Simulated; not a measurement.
# Se2IrAg, PBEsol: a self-consistent calculation at fixed positions

Program: an electronic-structure code (development build), plane waves with its own PAW datasets. The cell is a known structure type with other elements put in, at an estimated volume. It was generated, and needn't be a real material.

## Input

Lengths are in Å, energies in eV and positions fractional. Keys for the starting density, mixing and convergence are left out.

```yaml
crystal:
  lattice:
    - [2.985387, 0.0, 0.0]
    - [0.0, 3.875262, 0.0]
    - [0.0, 0.0, 6.578377]
  atoms:
    - { symbol: Se, position: [0.5, 0.5, 0.779] }
    - { symbol: Ir, position: [0.5, 0.0, 0.539] }
    - { symbol: Ag, position: [0.0, 0.5, 0.462] }
    - { symbol: Se, position: [0.0, 0.0, 0.22] }
kpoints:
  mp_grid: { grid: [6, 5, 3], shift: [0.0, 0.0, 0.0] }
magnetization:
  spin_polarized: false
scf:
  occupations: { method: tetrahedron }
  lower_state_search: "off"
hamiltonian:
  pseudopotentials: { kind: paw }
  xc: pbesol
basis:
  ecutwfc: 420
```

## Result

- Free energy: -30167.0914 eV per cell, -7541.7729 eV per atom (its zero depends on the PAW datasets)
- Valence electrons: 68
- k-points at the start of the run: 24
- Spin: not polarised

Electrons near each atom are the smooth valence density's integral over a sphere (radii in Å: Se 1.40, Ir 1.40, Ag 1.40). The spheres may overlap, only waves up to 11 Å⁻¹ are summed, and the values aren't ionic charges.

| Atom | Electrons |
|---|---|
| Se 1 | 15.11 |
| Ir 2 | 16.38 |
| Ag 3 | 18.89 |
| Se 4 | 15.11 |

Long-wave Fourier components of the smooth valence density, as its integral over the cell times exp(-iG·r), in electrons:

| h k l | d, Å | Re | Im |
|---|---|---|---|
| 0 0 1 | 6.578 | -26.0 | -0.41 |
| 0 1 0 | 3.875 | -2.49 | 0.00 |
| 0 1 1 | 3.339 | 2.56 | -16.7 |
| 0 1 -1 | 3.339 | 2.56 | 16.7 |
| 0 0 2 | 3.289 | 0.11 | 0.90 |
| 1 0 0 | 2.985 | 2.72 | 0.00 |
| 1 0 1 | 2.719 | -2.51 | -24.8 |
| 1 0 -1 | 2.719 | -2.51 | 24.8 |
| 0 1 2 | 2.508 | -2.44 | -15.6 |
| 0 1 -2 | 2.508 | -2.44 | 15.6 |
| 1 1 0 | 2.365 | 0.48 | 0.00 |
| 1 -1 0 | 2.365 | 0.48 | 0.00 |
| 1 1 1 | 2.225 | 19.1 | 0.61 |
| 1 1 -1 | 2.225 | 19.1 | -0.61 |

This state isn't known to be the ground state.
